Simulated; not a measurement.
# In2Ge4Cl8Br2, a composed functional: a self-consistent calculation at fixed positions

Program: an electronic-structure code (development build), plane waves with its own PAW datasets. The cell is a crystal's, with a point defect. It was generated, and needn't be a real material.

## Input

Lengths are in Å, energies in eV and positions fractional. Keys for the starting density, mixing and convergence are left out.

```yaml
crystal:
  lattice:
    - [0.105147, 3.895851, 0.015328]
    - [10.363984, -1.673612, -0.423714]
    - [-4.083374, 1.787574, -9.89765]
  atoms:
    - { symbol: In, position: [0.35054, 0.110969, 0.427307] }
    - { symbol: In, position: [0.744023, 0.91543, 0.580205] }
    - { symbol: Ge, position: [0.047653, 0.311521, 0.194472] }
    - { symbol: Cl, position: [0.955553, 0.692423, 0.79671] }
    - { symbol: Ge, position: [0.74565, 0.333548, 0.889863] }
    - { symbol: Ge, position: [0.331757, 0.700767, 0.100509] }
    - { symbol: Cl, position: [0.255645, 0.08083, 0.638648] }
    - { symbol: Cl, position: [0.78176, 0.91511, 0.34178] }
    - { symbol: Cl, position: [0.3275, 0.520283, 0.872678] }
    - { symbol: Cl, position: [0.694361, 0.486776, 0.131233] }
    - { symbol: Ge, position: [0.089712, 0.172297, 0.973263] }
    - { symbol: Cl, position: [0.840587, 0.803187, 0.020496] }
    - { symbol: Cl, position: [0.53795, 0.141245, 0.20782] }
    - { symbol: Cl, position: [0.543802, 0.869254, 0.786164] }
    - { symbol: Br, position: [0.886217, 0.307989, 0.515555] }
    - { symbol: Br, position: [0.167157, 0.704165, 0.480078] }
kpoints:
  mp_grid: { grid: [5, 2, 2], shift: [0.0, 0.5, 0.0] }
magnetization:
  spin_polarized: false
scf:
  occupations: { method: fermi_dirac }
  lower_state_search: "off"
hamiltonian:
  pseudopotentials: { kind: paw }
  xc:
    exchange: { pbe: { weight: 1.0, kappa: 1.195, mu: 0.204 } }
    correlation: pbesol
basis:
  ecutwfc: 420
```

## Result

- Free energy: -42608.6215 eV per cell, -2663.0388 eV per atom (its zero depends on the PAW datasets)
- Energy extrapolated to zero smearing: -42608.4634 eV per cell
- Valence electrons: 152
- k-points at the start of the run: 10
- Spin: not polarised

Electrons near each atom are the smooth valence density's integral over a sphere (radii in Å: In 1.40, Ge 1.40, Cl 1.28, Br 1.40). The spheres may overlap, only waves up to 11 Å⁻¹ are summed, and the values aren't ionic charges.

| Atom | Electrons |
|---|---|
| In 1 | 11.47 |
| In 2 | 11.41 |
| Ge 3 | 12.67 |
| Cl 4 | 6.19 |
| Ge 5 | 12.48 |
| Ge 6 | 12.51 |
| Cl 7 | 6.33 |
| Cl 8 | 6.22 |
| Cl 9 | 6.15 |
| Cl 10 | 6.19 |
| Ge 11 | 12.76 |
| Cl 12 | 6.26 |
| Cl 13 | 6.22 |
| Cl 14 | 6.18 |
| Br 15 | 6.06 |
| Br 16 | 6.04 |

Long-wave Fourier components of the smooth valence density, as its integral over the cell times exp(-iG·r), in electrons:

| h k l | d, Å | Re | Im |
|---|---|---|---|
| 0 0 1 | 10.062 | 17.3 | -4.28 |
| 0 1 0 | 9.765 | 12.7 | -11.9 |
| 0 1 -1 | 8.674 | -18.7 | -7.50 |
| 0 1 1 | 6.037 | -35.9 | -2.77 |
| 0 1 -2 | 5.282 | -5.28 | -0.43 |
| 0 2 -1 | 5.152 | -13.4 | -9.53 |
| 0 0 2 | 5.031 | 16.9 | -2.41 |
| 0 2 0 | 4.882 | -25.5 | 0.78 |
| 0 2 -2 | 4.337 | -8.65 | -13.8 |
| 0 1 2 | 3.948 | 20.3 | -1.90 |
| 0 2 1 | 3.893 | -27.2 | 5.40 |
| 1 0 0 | 3.839 | 8.60 | 0.81 |
| 1 -1 1 | 3.757 | 7.82 | 12.4 |
| 1 0 1 | 3.728 | -3.53 | -1.83 |

This state isn't known to be the ground state.
